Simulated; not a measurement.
# NZnLi, PBE: a self-consistent calculation at fixed positions

Program: an electronic-structure code (development build), plane waves with its own PAW datasets. The cell matches entry 1528616 of the Crystallography Open Database, at 1.021 times its volume per atom.

## Input

Lengths are in Å, energies in eV and positions fractional. Keys for the starting density, mixing and convergence are left out.

```yaml
crystal:
  lattice:
    - [0.0, 2.455739, 2.455739]
    - [2.455739, 0.0, 2.455739]
    - [2.455739, 2.455739, 0.0]
  atoms:
    - { symbol: "N", position: [0.0, 0.0, 0.0] }
    - { symbol: Zn, position: [0.75, 0.75, 0.75] }
    - { symbol: Li, position: [0.25, 0.25, 0.25] }
kpoints:
  mp_grid: { grid: [6, 6, 6], shift: [0.0, 0.0, 0.0] }
magnetization:
  spin_polarized: false
scf:
  occupations: { method: fermi_dirac }
  lower_state_search: "off"
hamiltonian:
  pseudopotentials: { kind: paw }
  xc: pbe
basis:
  ecutwfc: 420
```

## Result

- Free energy: -3908.4988 eV per cell, -1302.8329 eV per atom (its zero depends on the PAW datasets)
- Energy extrapolated to zero smearing: -3908.4983 eV per cell
- Valence electrons: 20
- k-points at the start of the run: 16
- Spin: not polarised

Electrons near each atom are the smooth valence density's integral over a sphere (radii in Å: N 1.02, Zn 1.40, Li 1.40). The spheres may overlap, only waves up to 11 Å⁻¹ are summed, and the values aren't ionic charges.

| Atom | Electrons |
|---|---|
| N 1 | 4.81 |
| Zn 2 | 11.61 |
| Li 3 | 3.70 |

Long-wave Fourier components of the smooth valence density, as its integral over the cell times exp(-iG·r), in electrons:

| h k l | d, Å | Re | Im |
|---|---|---|---|
| 0 0 1 | 2.836 | 3.32 | 6.33 |
| 0 1 0 | 2.836 | 3.32 | 6.33 |
| 1 0 0 | 2.836 | 3.32 | 6.33 |
| 1 1 1 | 2.836 | 3.32 | -6.33 |
| 0 1 1 | 2.456 | -6.35 | 0.00 |
| 1 0 1 | 2.456 | -6.35 | 0.00 |
| 1 1 0 | 2.456 | -6.35 | 0.00 |
| 0 1 -1 | 1.736 | 8.49 | 0.00 |
| 1 0 -1 | 1.736 | 8.49 | 0.00 |
| 1 1 2 | 1.736 | 8.49 | 0.00 |
| 1 2 1 | 1.736 | 8.49 | 0.00 |
| 1 -1 0 | 1.736 | 8.49 | 0.00 |
| 2 1 1 | 1.736 | 8.49 | 0.00 |
| 0 1 2 | 1.481 | 0.92 | -3.58 |

This state isn't known to be the ground state.
